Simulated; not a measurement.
# Cs2Sm2S4, r2SCAN: a self-consistent calculation at fixed positions

Program: an electronic-structure code (development build), plane waves with its own PAW datasets. The cell is a known structure type with other elements put in, then strained and with its atoms displaced. It was generated, and needn't be a real material.

## Input

Lengths are in Å, energies in eV and positions fractional. Keys for the starting density, mixing and convergence are left out.

```yaml
crystal:
  lattice:
    - [2.008408, 3.505478, 0.096578]
    - [-1.928009, 3.45906, 0.02271]
    - [0.287476, 0.26803, 15.597459]
  atoms:
    - { symbol: Cs, position: [0.283996, 0.361943, 0.261598] }
    - { symbol: Cs, position: [0.636962, 0.677657, 0.754487] }
    - { symbol: Sm, position: [0.973187, 0.939831, 0.996901] }
    - { symbol: Sm, position: [0.944639, 0.999739, 0.503606] }
    - { symbol: S, position: [0.351639, 0.200938, 0.604006] }
    - { symbol: S, position: [0.586224, 0.701379, 0.099384] }
    - { symbol: S, position: [0.324379, 0.404259, 0.904396] }
    - { symbol: S, position: [0.656958, 0.635832, 0.400524] }
  symmetry: { detect: false, time_reversal: true }
kpoints:
  mp_grid: { grid: [5, 5, 2], shift: [0.5, 0.5, 0.0] }
magnetization:
  spin_polarized: true
scf:
  occupations: { method: fermi_dirac, width: 0.0932 }
  lower_state_search: "off"
hamiltonian:
  pseudopotentials: { kind: paw }
  xc: r2scan
basis:
  ecutwfc: 500
```

## Result

- Free energy: -31525.0598 eV per cell, -3940.6325 eV per atom (its zero depends on the PAW datasets)
- Energy extrapolated to zero smearing: -31525.0432 eV per cell
- Valence electrons: 74
- k-points at the start of the run: 26
- Spin: collinear
- Total spin moment of the cell: about 10.0 μB

Electrons near each atom are the smooth valence density's integral over a sphere (radii in Å: Cs 1.40, Sm 1.40, S 1.32). The spheres may overlap, only waves up to 11 Å⁻¹ are summed, and the values aren't ionic charges. The spin moments are the program's own, from other spheres that don't overlap.

| Atom | Electrons | Spin moment, μB |
|---|---|---|
| Cs 1 | 6.75 | -0.01 |
| Cs 2 | 6.76 | -0.01 |
| Sm 3 | 13.84 | 4.98 |
| Sm 4 | 13.69 | 5.10 |
| S 5 | 5.48 | -0.08 |
| S 6 | 5.40 | -0.11 |
| S 7 | 5.60 | -0.07 |
| S 8 | 5.46 | -0.09 |

Long-wave Fourier components of the smooth valence density, as its integral over the cell times exp(-iG·r), in electrons:

| h k l | d, Å | Re | Im |
|---|---|---|---|
| 0 0 1 | 15.583 | -0.18 | 0.67 |
| 0 0 2 | 7.791 | 20.5 | 1.18 |
| 0 0 3 | 5.194 | 1.53 | 1.37 |
| 0 0 4 | 3.896 | 17.6 | -1.28 |
| 1 1 0 | 3.480 | 8.30 | 5.91 |
| 1 0 0 | 3.458 | 7.15 | 2.95 |
| 1 1 1 | 3.421 | 1.59 | 3.28 |
| 1 0 1 | 3.411 | -0.80 | -3.12 |
| 0 1 0 | 3.392 | 9.58 | 4.70 |
| 1 1 -1 | 3.372 | 1.48 | 3.26 |
| 1 0 -1 | 3.341 | 0.73 | -1.92 |
| 0 1 -1 | 3.325 | -2.53 | 3.26 |
| 0 1 1 | 3.304 | -2.65 | 7.21 |
| 1 0 2 | 3.220 | 18.1 | 6.17 |

This state isn't known to be the ground state. An open f shell has many self-consistent states, and a run often ends in a higher one.
